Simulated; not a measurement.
# Pd3As4Se4, PBE: a self-consistent calculation at fixed positions

Program: an electronic-structure code (development build), plane waves with its own PAW datasets. The cell is a crystal's, with a point defect. It was generated, and needn't be a real material.

## Input

Lengths are in Å, energies in eV and positions fractional. Keys for the starting density, mixing and convergence are left out.

```yaml
crystal:
  lattice:
    - [6.02347, -0.066138, 0.01656]
    - [-0.066138, 6.01411, -0.042478]
    - [0.01656, -0.042478, 5.949336]
  atoms:
    - { symbol: Pd, position: [0.02403, 0.978554, 0.994993] }
    - { symbol: Pd, position: [0.535077, 0.029916, 0.463764] }
    - { symbol: Pd, position: [0.482682, 0.532283, 0.003497] }
    - { symbol: As, position: [0.622114, 0.626082, 0.616858] }
    - { symbol: As, position: [0.888966, 0.38307, 0.109276] }
    - { symbol: As, position: [0.119357, 0.900693, 0.37522] }
    - { symbol: As, position: [0.3176, 0.14558, 0.874697] }
    - { symbol: Se, position: [0.375793, 0.349846, 0.356784] }
    - { symbol: Se, position: [0.110313, 0.58069, 0.88745] }
    - { symbol: Se, position: [0.899421, 0.150029, 0.634699] }
    - { symbol: Se, position: [0.605833, 0.868215, 0.092463] }
kpoints:
  mp_grid: { grid: [3, 3, 3], shift: [0.5, 0.5, 0.0] }
magnetization:
  spin_polarized: false
scf:
  occupations: { method: fermi_dirac }
  lower_state_search: "off"
hamiltonian:
  pseudopotentials: { kind: paw }
  xc: pbe
basis:
  ecutwfc: 420
```

## Result

- Free energy: -62218.2784 eV per cell, -5656.2071 eV per atom (its zero depends on the PAW datasets)
- Energy extrapolated to zero smearing: -62218.1928 eV per cell
- Valence electrons: 178
- k-points at the start of the run: 14
- Spin: not polarised

Electrons near each atom are the smooth valence density's integral over a sphere (radii in Å: Pd 1.40, As 1.40, Se 1.40). The spheres may overlap, only waves up to 11 Å⁻¹ are summed, and the values aren't ionic charges.

| Atom | Electrons |
|---|---|
| Pd 1 | 17.80 |
| Pd 2 | 17.54 |
| Pd 3 | 17.76 |
| As 4 | 13.80 |
| As 5 | 14.03 |
| As 6 | 13.91 |
| As 7 | 14.23 |
| Se 8 | 15.18 |
| Se 9 | 15.32 |
| Se 10 | 15.04 |
| Se 11 | 15.30 |

Long-wave Fourier components of the smooth valence density, as its integral over the cell times exp(-iG·r), in electrons:

| h k l | d, Å | Re | Im |
|---|---|---|---|
| 1 0 0 | 6.022 | -9.66 | -5.97 |
| 0 1 0 | 6.013 | 12.7 | -5.51 |
| 0 0 1 | 5.949 | 21.0 | -1.99 |
| 1 -1 0 | 4.302 | 20.0 | 5.39 |
| 0 1 -1 | 4.259 | -18.4 | 14.0 |
| 1 0 1 | 4.244 | 14.0 | 1.78 |
| 1 0 -1 | 4.221 | 16.2 | -17.5 |
| 1 1 0 | 4.209 | 6.91 | -5.20 |
| 0 1 1 | 4.199 | -16.3 | 4.76 |
| 1 -1 1 | 3.509 | 0.34 | 8.81 |
| 1 -1 -1 | 3.463 | 11.6 | 2.48 |
| 1 1 -1 | 3.446 | -4.46 | -7.65 |
| 1 1 1 | 3.426 | 7.45 | -3.44 |
| 2 0 0 | 3.011 | 37.3 | -8.62 |

This state isn't known to be the ground state.
